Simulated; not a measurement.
# Rb2H6B6, PBE: a self-consistent calculation at fixed positions

Program: an electronic-structure code (development build), plane waves with its own PAW datasets. The cell is a known structure type with other elements put in, at an estimated volume. It was generated, and needn't be a real material.

## Input

Lengths are in Å, energies in eV and positions fractional. Keys for the starting density, mixing and convergence are left out.

```yaml
crystal:
  lattice:
    - [0.0, 4.752181, 4.752181]
    - [4.752181, 0.0, 4.752181]
    - [4.752181, 4.752181, 0.0]
  atoms:
    - { symbol: Rb, position: [0.25, 0.25, 0.25] }
    - { symbol: Rb, position: [0.75, 0.75, 0.75] }
    - { symbol: H, position: [0.7565, 0.2435, 0.2435] }
    - { symbol: H, position: [0.2435, 0.7565, 0.2435] }
    - { symbol: H, position: [0.2435, 0.7565, 0.7565] }
    - { symbol: H, position: [0.7565, 0.2435, 0.7565] }
    - { symbol: H, position: [0.2435, 0.2435, 0.7565] }
    - { symbol: H, position: [0.7565, 0.7565, 0.2435] }
    - { symbol: B, position: [0.8726, 0.1274, 0.1274] }
    - { symbol: B, position: [0.1274, 0.8726, 0.1274] }
    - { symbol: B, position: [0.1274, 0.8726, 0.8726] }
    - { symbol: B, position: [0.8726, 0.1274, 0.8726] }
    - { symbol: B, position: [0.1274, 0.1274, 0.8726] }
    - { symbol: B, position: [0.8726, 0.8726, 0.1274] }
kpoints:
  mp_grid: { grid: [4, 4, 4], shift: [0.0, 0.0, 0.0] }
magnetization:
  spin_polarized: false
scf:
  occupations: { method: fermi_dirac }
  lower_state_search: "off"
hamiltonian:
  pseudopotentials: { kind: paw }
  xc: pbe
basis:
  ecutwfc: 420
```

## Result

- Free energy: -7568.7543 eV per cell, -540.6253 eV per atom (its zero depends on the PAW datasets)
- Energy extrapolated to zero smearing: -7568.7543 eV per cell
- Valence electrons: 42
- k-points at the start of the run: 8
- Spin: not polarised

Electrons near each atom are the smooth valence density's integral over a sphere (radii in Å: Rb 1.40, H 0.66, B 1.15). The spheres may overlap, only waves up to 11 Å⁻¹ are summed, and the values aren't ionic charges.

| Atom | Electrons |
|---|---|
| Rb 1 | 7.43 |
| Rb 2 | 7.43 |
| H 3 | 0.86 |
| H 4 | 0.86 |
| H 5 | 0.86 |
| H 6 | 0.86 |
| H 7 | 0.86 |
| H 8 | 0.86 |
| B 9 | 3.77 |
| B 10 | 3.77 |
| B 11 | 3.77 |
| B 12 | 3.77 |
| B 13 | 3.77 |
| B 14 | 3.77 |

Long-wave Fourier components of the smooth valence density, as its integral over the cell times exp(-iG·r), in electrons:

| h k l | d, Å | Re | Im |
|---|---|---|---|
| 0 0 1 | 5.487 | 10.5 | 0.00 |
| 0 1 0 | 5.487 | 10.5 | 0.00 |
| 1 0 0 | 5.487 | 10.5 | 0.00 |
| 1 1 1 | 5.487 | 10.5 | 0.00 |
| 0 1 1 | 4.752 | -1.82 | 0.00 |
| 1 0 1 | 4.752 | -1.82 | 0.00 |
| 1 1 0 | 4.752 | -1.82 | 0.00 |
| 0 1 -1 | 3.360 | 11.1 | 0.00 |
| 1 0 -1 | 3.360 | 11.1 | 0.00 |
| 1 1 2 | 3.360 | 11.1 | 0.00 |
| 1 2 1 | 3.360 | 11.1 | 0.00 |
| 1 -1 0 | 3.360 | 11.1 | 0.00 |
| 2 1 1 | 3.360 | 11.1 | 0.00 |
| 0 1 2 | 2.866 | 1.60 | 0.00 |

This state isn't known to be the ground state.
